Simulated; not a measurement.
# Ca2Al4, PBE: a self-consistent calculation at fixed positions

Program: an electronic-structure code (development build), plane waves with its own PAW datasets. The cell is strained, with displaced atoms. It was generated, and needn't be a real material.

## Input

Lengths are in Å, energies in eV and positions fractional. Keys for the starting density, mixing and convergence are left out.

```yaml
crystal:
  lattice:
    - [0.020917, 3.980047, 3.988377]
    - [3.978517, 0.027309, 3.981985]
    - [3.981964, 3.977101, 0.023863]
  atoms:
    - { symbol: Ca, position: [0.106931, 0.11981, 0.127287] }
    - { symbol: Ca, position: [0.875203, 0.884779, 0.878758] }
    - { symbol: Al, position: [0.50234, 0.515528, 0.490999] }
    - { symbol: Al, position: [0.978034, 0.496978, 0.505013] }
    - { symbol: Al, position: [0.488499, 0.490203, 0.998061] }
    - { symbol: Al, position: [0.497565, 0.996072, 0.499944] }
kpoints:
  mp_grid: { grid: [4, 4, 4], shift: [0.0, 0.0, 0.5] }
magnetization:
  spin_polarized: false
scf:
  occupations: { method: fermi_dirac, width: 0.0287 }
  lower_state_search: "off"
hamiltonian:
  pseudopotentials: { kind: paw }
  xc: pbe
basis:
  ecutwfc: 420
```

## Result

- Free energy: -5785.5749 eV per cell, -964.2625 eV per atom (its zero depends on the PAW datasets)
- Energy extrapolated to zero smearing: -5785.5726 eV per cell
- Valence electrons: 32
- k-points at the start of the run: 32
- Spin: not polarised

Electrons near each atom are the smooth valence density's integral over a sphere (radii in Å: Ca 1.40, Al 1.40). The spheres may overlap, only waves up to 11 Å⁻¹ are summed, and the values aren't ionic charges.

| Atom | Electrons |
|---|---|
| Ca 1 | 8.52 |
| Ca 2 | 8.54 |
| Al 3 | 2.09 |
| Al 4 | 2.10 |
| Al 5 | 2.07 |
| Al 6 | 2.10 |

Long-wave Fourier components of the smooth valence density, as the integral over the cell of the density times exp(-iG·r), in electrons:

| h k l | d, Å | Re | Im |
|---|---|---|---|
| 1 1 1 | 4.611 | -6.29 | 0.38 |
| 1 0 0 | 4.579 | 8.04 | 0.74 |
| 0 0 1 | 4.574 | 7.45 | -0.22 |
| 0 1 0 | 4.569 | 7.97 | -0.09 |
| 1 1 0 | 3.973 | 1.41 | -0.17 |
| 0 1 1 | 3.970 | 0.75 | -0.21 |
| 1 0 1 | 3.965 | 0.90 | -0.13 |
| 2 1 1 | 2.817 | -10.4 | -0.85 |
| 1 2 1 | 2.814 | -10.4 | -0.26 |
| 1 1 2 | 2.814 | -10.5 | -0.04 |
| 1 0 -1 | 2.802 | 10.5 | 0.67 |
| 1 -1 0 | 2.797 | 10.4 | 0.73 |
| 0 1 -1 | 2.796 | 10.5 | -0.02 |
| 2 2 1 | 2.405 | -7.72 | -0.49 |

This state isn't known to be the ground state.
